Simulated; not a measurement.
# Cs2Au2Te2, PBE: a self-consistent calculation at fixed positions

Program: an electronic-structure code (development build), plane waves with its own PAW datasets. The cell is strained, with displaced atoms. It was generated, and needn't be a real material.

## Input

Lengths are in Å, energies in eV and positions fractional. Keys for the starting density, mixing and convergence are left out.

```yaml
crystal:
  lattice:
    - [6.333845, 0.002907, 0.01986]
    - [0.002494, 5.417777, -0.01755]
    - [0.022933, -0.023629, 7.307952]
  atoms:
    - { symbol: Cs, position: [0.258834, 0.506149, 0.701494] }
    - { symbol: Cs, position: [0.754187, 0.504505, 0.291657] }
    - { symbol: Au, position: [0.001111, 0.00866, 0.999764] }
    - { symbol: Au, position: [0.493627, 0.991289, 0.001924] }
    - { symbol: Te, position: [0.252665, 0.001682, 0.288658] }
    - { symbol: Te, position: [0.754515, 0.007398, 0.710823] }
kpoints:
  mp_grid: { grid: [3, 4, 3], shift: [0.5, 0.0, 0.0] }
magnetization:
  spin_polarized: false
scf:
  occupations: { method: fermi_dirac }
  lower_state_search: "off"
hamiltonian:
  pseudopotentials: { kind: paw }
  xc: pbe
basis:
  ecutwfc: 420
```

## Result

- Free energy: -51604.4423 eV per cell, -8600.7404 eV per atom (its zero depends on the PAW datasets)
- Energy extrapolated to zero smearing: -51604.4423 eV per cell
- Valence electrons: 88
- k-points at the start of the run: 19
- Spin: not polarised

Electrons near each atom are the smooth valence density's integral over a sphere (radii in Å: Cs 1.40, Au 1.40, Te 1.40). The spheres may overlap, only waves up to 11 Å⁻¹ are summed, and the values aren't ionic charges.

| Atom | Electrons |
|---|---|
| Cs 1 | 6.68 |
| Cs 2 | 6.68 |
| Au 3 | 17.83 |
| Au 4 | 17.84 |
| Te 5 | 14.17 |
| Te 6 | 14.14 |

Long-wave Fourier components of the smooth valence density, as the integral over the cell of the density times exp(-iG·r), in electrons:

| h k l | d, Å | Re | Im |
|---|---|---|---|
| 0 0 1 | 7.308 | 23.8 | -0.28 |
| 1 0 0 | 6.334 | -0.02 | -0.78 |
| 0 1 0 | 5.418 | 46.9 | -0.34 |
| 1 0 1 | 4.801 | -14.1 | -0.21 |
| 1 0 -1 | 4.771 | 14.1 | -0.88 |
| 0 1 -1 | 4.366 | 26.5 | 0.19 |
| 0 1 1 | 4.339 | 27.2 | -0.04 |
| 1 1 0 | 4.119 | 0.79 | -2.30 |
| 1 -1 0 | 4.115 | -0.21 | 0.90 |
| 0 0 2 | 3.654 | 0.67 | -0.66 |
| 1 -1 1 | 3.599 | -28.7 | 0.76 |
| 1 1 -1 | 3.590 | 28.4 | -4.13 |
| 1 1 1 | 3.587 | -28.7 | -0.47 |
| 1 -1 -1 | 3.572 | 28.5 | 0.53 |

This state isn't known to be the ground state.
